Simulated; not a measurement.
# O4Cl2Cd2Bi2, a composed functional: a self-consistent calculation at fixed positions

Program: an electronic-structure code (development build), plane waves with its own PAW datasets. The cell matches entry 2012362 of the Crystallography Open Database, at 0.980 times its volume per atom.

## Input

Lengths are in Å, energies in eV and positions fractional. Keys for the starting density, mixing and convergence are left out.

```yaml
crystal:
  lattice:
    - [7.53774771, 0.0, 0.0]
    - [0.0, 4.11239281, 0.0]
    - [-1.20307134, 0.0, 5.89797615]
  atoms:
    - { symbol: O, position: [0.864, 0.25, 0.513] }
    - { symbol: O, position: [0.136, 0.75, 0.487] }
    - { symbol: O, position: [0.4, 0.25, 0.555] }
    - { symbol: O, position: [0.6, 0.75, 0.445] }
    - { symbol: Cl, position: [0.8182, 0.75, 0.036] }
    - { symbol: Cl, position: [0.1818, 0.25, 0.964] }
    - { symbol: Cd, position: [0.9092, 0.75, 0.6637] }
    - { symbol: Cd, position: [0.0908, 0.25, 0.3363] }
    - { symbol: Bi, position: [0.5954, 0.25, 0.3101] }
    - { symbol: Bi, position: [0.4046, 0.75, 0.6899] }
kpoints:
  mp_grid: { grid: [3, 5, 3], shift: [0.5, 0.5, 0.0] }
magnetization:
  spin_polarized: false
scf:
  occupations: { method: fermi_dirac, width: 0.0338 }
hamiltonian:
  pseudopotentials: { kind: paw }
  xc:
    exchange: { pbe: { weight: 1.0, kappa: 0.794, mu: 0.1468 } }
    correlation: { pbe: 1.0 }
basis:
  ecutwfc: 420
```

## Result

- Free energy: -45299.6441 eV per cell, -4529.9644 eV per atom (its zero depends on the PAW datasets)
- Energy extrapolated to zero smearing: -45299.6441 eV per cell
- Valence electrons: 108
- k-points at the start of the run: 15
- Spin: not polarised

Electrons near each atom are the smooth valence density's integral over a sphere (radii in Å: O 0.95, Cl 1.28, Cd 1.40, Bi 1.40). The spheres may overlap, only waves up to 11 Å⁻¹ are summed, and the values aren't ionic charges.

| Atom | Electrons |
|---|---|
| O 1 | 5.64 |
| O 2 | 5.64 |
| O 3 | 5.67 |
| O 4 | 5.67 |
| Cl 5 | 6.21 |
| Cl 6 | 6.21 |
| Cd 7 | 18.76 |
| Cd 8 | 18.76 |
| Bi 9 | 12.81 |
| Bi 10 | 12.81 |

Long-wave Fourier components of the smooth valence density, as the integral over the cell of the density times exp(-iG·r), in electrons:

| h k l | d, Å | Re | Im |
|---|---|---|---|
| 1 0 0 | 7.386 | 13.0 | 0.00 |
| 0 0 1 | 5.898 | -37.5 | 0.00 |
| 1 0 -1 | 5.136 | -2.22 | 0.00 |
| 1 0 1 | 4.216 | -3.04 | 0.00 |
| 2 0 0 | 3.693 | 15.3 | 0.00 |
| 1 1 0 | 3.593 | -12.0 | 0.00 |
| 1 -1 0 | 3.593 | 12.0 | 0.00 |
| 2 0 -1 | 3.456 | 25.3 | 0.00 |
| 0 1 1 | 3.373 | -35.2 | 0.00 |
| 0 1 -1 | 3.373 | 35.2 | 0.00 |
| 1 1 -1 | 3.210 | 4.34 | 0.00 |
| 1 -1 -1 | 3.210 | -4.34 | 0.00 |
| 1 0 -2 | 2.949 | -5.60 | 0.00 |
| 0 0 2 | 2.949 | -1.94 | 0.00 |

This state isn't known to be the ground state.
